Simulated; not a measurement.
# S2Si2Ga2, LDA with spin-orbit coupling: a self-consistent calculation at fixed positions

Program: an electronic-structure code (development build), plane waves with its own PAW datasets. The cell is a known structure type with other elements put in, then strained and with its atoms displaced. It was generated, and needn't be a real material.

## Input

Lengths are in Å, energies in eV and positions fractional. Keys for the starting density, mixing and convergence are left out.

```yaml
crystal:
  lattice:
    - [3.642261, 0.005918, 0.000468]
    - [0.005918, 3.632535, 9.0e-05]
    - [0.00103, 0.000199, 8.001032]
  atoms:
    - { symbol: S, position: [0.986883, 0.973583, 0.998493] }
    - { symbol: S, position: [0.470802, 0.492216, 0.004165] }
    - { symbol: Si, position: [0.008315, 0.509798, 0.641877] }
    - { symbol: Si, position: [0.515518, 0.99131, 0.37818] }
    - { symbol: Ga, position: [0.025046, 0.509316, 0.29049] }
    - { symbol: Ga, position: [0.498574, 0.028707, 0.72236] }
kpoints:
  mp_grid: { grid: [5, 5, 3], shift: [0.0, 0.0, 0.5] }
magnetization:
  noncollinear: true
  spin_orbit: true
scf:
  occupations: { method: fermi_dirac }
hamiltonian:
  pseudopotentials: { kind: paw_fr }
  xc: lda
basis:
  ecutwfc: 420
```

## Result

- Free energy: -10367.8344 eV per cell, -1727.9724 eV per atom (its zero depends on the PAW datasets)
- Energy extrapolated to zero smearing: -10367.7820 eV per cell
- Valence electrons: 46
- k-points at the start of the run: 38
- Spin: spinor wavefunctions, with every site's spin moment under 0.01 μB

Electrons near each atom are the smooth valence density's integral over a sphere (radii in Å: S 1.32, Si 1.40, Ga 1.40). The spheres may overlap, only waves up to 11 Å⁻¹ are summed, and the values aren't ionic charges.

| Atom | Electrons |
|---|---|
| S 1 | 5.14 |
| S 2 | 5.14 |
| Si 3 | 3.02 |
| Si 4 | 3.02 |
| Ga 5 | 11.98 |
| Ga 6 | 12.02 |

Long-wave Fourier components of the smooth valence density, as its integral over the cell times exp(-iG·r), in electrons:

| h k l | d, Å | Re | Im |
|---|---|---|---|
| 0 0 1 | 8.001 | 0.96 | 0.40 |
| 0 0 2 | 4.000 | -11.7 | 1.43 |
| 1 0 0 | 3.642 | -0.08 | -1.91 |
| 0 1 0 | 3.632 | -0.18 | -0.64 |
| 1 0 1 | 3.315 | -1.79 | -16.4 |
| 1 0 -1 | 3.315 | 0.67 | 16.5 |
| 0 1 1 | 3.308 | 2.84 | 17.0 |
| 0 1 -1 | 3.308 | -1.61 | -16.2 |
| 1 0 2 | 2.694 | 1.02 | 6.88 |
| 1 0 -2 | 2.693 | 0.02 | -4.78 |
| 0 1 2 | 2.689 | -1.10 | -4.30 |
| 0 1 -2 | 2.689 | 0.49 | 6.77 |
| 0 0 3 | 2.667 | 15.2 | -1.54 |
| 1 1 0 | 2.576 | -13.5 | 4.18 |

This state isn't known to be the ground state.
